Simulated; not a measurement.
# PrB, r2SCAN: a self-consistent calculation at fixed positions

Program: an electronic-structure code (development build), plane waves with its own PAW datasets. The cell is a known structure type with other elements put in, at an estimated volume. It was generated, and needn't be a real material.

## Input

Lengths are in Å, energies in eV and positions fractional. Keys for the starting density, mixing and convergence are left out.

```yaml
crystal:
  lattice:
    - [0.0, 2.51557646, 2.51557646]
    - [2.51557646, 0.0, 2.51557646]
    - [2.51557646, 2.51557646, 0.0]
  atoms:
    - { symbol: Pr, position: [0.0, 0.0, 0.0] }
    - { symbol: B, position: [0.5, 0.5, 0.5] }
kpoints:
  mp_grid: { grid: [6, 6, 6], shift: [0.0, 0.0, 0.0] }
magnetization:
  spin_polarized: false
scf:
  occupations: { method: fermi_dirac, width: 0.023 }
  lower_state_search: standard
hamiltonian:
  pseudopotentials: { kind: paw }
  xc: r2scan
basis:
  ecutwfc: 500
```

## Result

- Free energy: -7103.2463 eV per cell, -3551.6232 eV per atom (its zero depends on the PAW datasets)
- Energy extrapolated to zero smearing: -7103.2434 eV per cell
- Valence electrons: 16
- k-points at the start of the run: 16
- Spin: not polarised

Electrons near each atom are the smooth valence density's integral over a sphere (radii in Å: Pr 1.40, B 1.15). The spheres may overlap, only waves up to 11 Å⁻¹ are summed, and the values aren't ionic charges.

| Atom | Electrons |
|---|---|
| Pr 1 | 10.73 |
| B 2 | 2.87 |

Long-wave Fourier components of the smooth valence density, as its integral over the cell times exp(-iG·r), in electrons:

| h k l | d, Å | Re | Im |
|---|---|---|---|
| 0 0 1 | 2.905 | 3.88 | 0.00 |
| 0 1 0 | 2.905 | 3.88 | 0.00 |
| 1 0 0 | 2.905 | 3.88 | 0.00 |
| 1 1 1 | 2.905 | 3.88 | 0.00 |
| 0 1 1 | 2.516 | 5.12 | 0.00 |
| 1 0 1 | 2.516 | 5.12 | 0.00 |
| 1 1 0 | 2.516 | 5.12 | 0.00 |
| 0 1 -1 | 1.779 | 1.66 | 0.00 |
| 1 0 -1 | 1.779 | 1.66 | 0.00 |
| 1 1 2 | 1.779 | 1.66 | 0.00 |
| 1 -1 0 | 1.779 | 1.66 | 0.00 |
| 1 2 1 | 1.779 | 1.66 | 0.00 |
| 2 1 1 | 1.779 | 1.66 | 0.00 |
| 0 1 2 | 1.517 | 0.47 | 0.00 |

This state isn't known to be the ground state.
